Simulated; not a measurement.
# NdS2Rb, PBEsol with spin-orbit coupling: a self-consistent calculation at fixed positions

Program: an electronic-structure code (development build), plane waves with its own PAW datasets. The cell is strained, with displaced atoms. It was generated, and needn't be a real material.

## Input

Lengths are in Å, energies in eV and positions fractional. Keys for the starting density, mixing and convergence are left out.

```yaml
crystal:
  lattice:
    - [1.98369, 3.605706, 0.008814]
    - [-2.087592, 3.665693, -0.018244]
    - [-2.003723, 1.231984, 7.69282]
  atoms:
    - { symbol: Nd, position: [0.52039, 0.988299, 0.511791], spin: 3, spin_axis: [0.41377, -0.90391, -0.10836] }
    - { symbol: S, position: [0.246816, 0.515765, 0.697528] }
    - { symbol: S, position: [0.77121, 0.45168, 0.302299] }
    - { symbol: Rb, position: [0.984248, 0.979681, 0.002698] }
kpoints:
  mp_grid: { grid: [5, 5, 3], shift: [0.5, 0.0, 0.5] }
magnetization:
  noncollinear: true
  spin_orbit: true
scf:
  occupations: { method: fermi_dirac, width: 0.1499 }
hamiltonian:
  pseudopotentials: { kind: paw_fr }
  xc: pbesol
basis:
  ecutwfc: 420
```

## Result

- Free energy: -12237.2541 eV per cell, -3059.3135 eV per atom (its zero depends on the PAW datasets)
- Energy extrapolated to zero smearing: -12237.0353 eV per cell
- Valence electrons: 35
- k-points at the start of the run: 75
- Spin: spinor wavefunctions
- Total spin moment of the cell: about (0.2, -2.8, -0.7) μB

Electrons near each atom are the smooth valence density's integral over a sphere (radii in Å: Nd 1.40, S 1.32, Rb 1.40). The spheres may overlap, only waves up to 11 Å⁻¹ are summed, and the values aren't ionic charges. The spin moments are the program's own, under a smooth weight round each atom that overlaps its neighbours', so an atom can show some of a neighbour's spin and they needn't add up to the total.

| Atom | Electrons | Spin moment (x, y, z), μB |
|---|---|---|
| Nd 1 | 11.50 | 0.22, -2.73, -0.65 |
| S 2 | 5.37 | 0.00, 0.04, 0.01 |
| S 3 | 5.30 | 0.00, 0.05, 0.01 |
| Rb 4 | 7.47 | 0.00, 0.00, 0.00 |

Long-wave Fourier components of the smooth valence density, as its integral over the cell times exp(-iG·r), in electrons:

| h k l | d, Å | Re | Im |
|---|---|---|---|
| 0 0 1 | 7.707 | -7.89 | 0.73 |
| 0 0 2 | 3.854 | 7.77 | -1.45 |
| 1 1 0 | 3.592 | -2.07 | 1.64 |
| 0 1 1 | 3.546 | -1.93 | 0.65 |
| 1 0 0 | 3.474 | -2.16 | 1.44 |
| 1 1 1 | 3.465 | 5.90 | -0.27 |
| 0 1 0 | 3.446 | 6.02 | 0.51 |
| 1 0 -1 | 3.348 | 6.00 | 0.50 |
| 1 1 -1 | 3.080 | 16.0 | 1.40 |
| 0 1 2 | 3.036 | 15.7 | 0.42 |
| 1 0 1 | 3.013 | 15.6 | -1.25 |
| 0 1 -1 | 2.856 | 0.22 | -0.09 |
| 1 1 2 | 2.854 | 0.28 | 2.12 |
| 1 0 -2 | 2.781 | 0.29 | 0.24 |

This state isn't known to be the ground state. An open f shell has many self-consistent states, and a run often ends in a higher one.
